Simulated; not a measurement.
# Sb6Ti4Cu2, a composed functional: a self-consistent calculation at fixed positions

Program: an electronic-structure code (development build), plane waves with its own PAW datasets. The cell is a slab in vacuum. It was generated, and needn't be a real material.

## Input

Lengths are in Å, energies in eV and positions fractional. Keys for the starting density, mixing and convergence are left out.

```yaml
crystal:
  lattice:
    - [8.71076, 0.0, 0.0]
    - [0.070524, 3.92138, 0.0]
    - [0.0, 0.0, 22.99893502]
  atoms:
    - { symbol: Sb, position: [0.357393, 0.98738, 0.38436311] }
    - { symbol: Sb, position: [0.42135, 0.96282, 0.54512499] }
    - { symbol: Sb, position: [0.604725, 0.546131, 0.45496183] }
    - { symbol: Sb, position: [0.610748, 0.528328, 0.62969561] }
    - { symbol: Ti, position: [0.733511, 0.003413, 0.37353476] }
    - { symbol: Ti, position: [0.741581, 0.024061, 0.54897427] }
    - { symbol: Ti, position: [0.277773, 0.545798, 0.46202428] }
    - { symbol: Ti, position: [0.280655, 0.488283, 0.63041767] }
    - { symbol: Sb, position: [0.945766, 0.52924, 0.36958233] }
    - { symbol: Sb, position: [0.999393, 0.51925, 0.54710378] }
    - { symbol: Cu, position: [0.013293, 0.014815, 0.45523776] }
    - { symbol: Cu, position: [0.015252, 0.035698, 0.62995177] }
kpoints:
  mp_grid: { grid: [2, 5, 1], shift: [0.0, 0.0, 0.0] }
magnetization:
  spin_polarized: false
scf:
  occupations: { method: fermi_dirac }
  lower_state_search: "off"
hamiltonian:
  pseudopotentials: { kind: paw }
  xc: { exchange: rpbe, correlation: pbe }
efield:
  axis: 3
  dipole_correction: true
  amplitude: 0.234
basis:
  ecutwfc: 420
```

## Result

- Free energy: -62233.6092 eV per cell, -5186.1341 eV per atom (its zero depends on the PAW datasets)
- Energy extrapolated to zero smearing: -62233.4065 eV per cell
- Valence electrons: 176
- k-points at the start of the run: 6
- Spin: not polarised

Electrons near each atom are the smooth valence density's integral over a sphere (radii in Å: Sb 1.40, Ti 1.40, Cu 1.40). The spheres may overlap, only waves up to 11 Å⁻¹ are summed, and the values aren't ionic charges.

| Atom | Electrons |
|---|---|
| Sb 1 | 13.09 |
| Sb 2 | 13.15 |
| Sb 3 | 13.11 |
| Sb 4 | 13.06 |
| Ti 5 | 10.70 |
| Ti 6 | 10.65 |
| Ti 7 | 10.77 |
| Ti 8 | 10.46 |
| Sb 9 | 13.12 |
| Sb 10 | 13.09 |
| Cu 11 | 18.27 |
| Cu 12 | 18.21 |

Long-wave Fourier components of the smooth valence density, as its integral over the cell times exp(-iG·r), in electrons:

| h k l | d, Å | Re | Im |
|---|---|---|---|
| 0 0 1 | 22.999 | -144 | 3.86 |
| 0 0 2 | 11.499 | 69.2 | -3.69 |
| 1 0 0 | 8.709 | 15.1 | 1.69 |
| 1 0 1 | 8.145 | -7.03 | -0.72 |
| 1 0 -1 | 8.145 | -15.9 | -0.48 |
| 0 0 3 | 7.666 | 5.60 | -1.45 |
| 1 0 2 | 6.943 | -1.20 | -1.88 |
| 1 0 -2 | 6.943 | 7.25 | -1.59 |
| 1 0 3 | 5.755 | 2.93 | 3.42 |
| 1 0 -3 | 5.755 | 6.15 | 3.38 |
| 0 0 4 | 5.750 | -42.9 | 8.55 |
| 1 0 4 | 4.798 | 3.09 | -1.41 |
| 1 0 -4 | 4.798 | -16.2 | -5.03 |
| 0 0 5 | 4.600 | 34.8 | -12.9 |

This state isn't known to be the ground state.
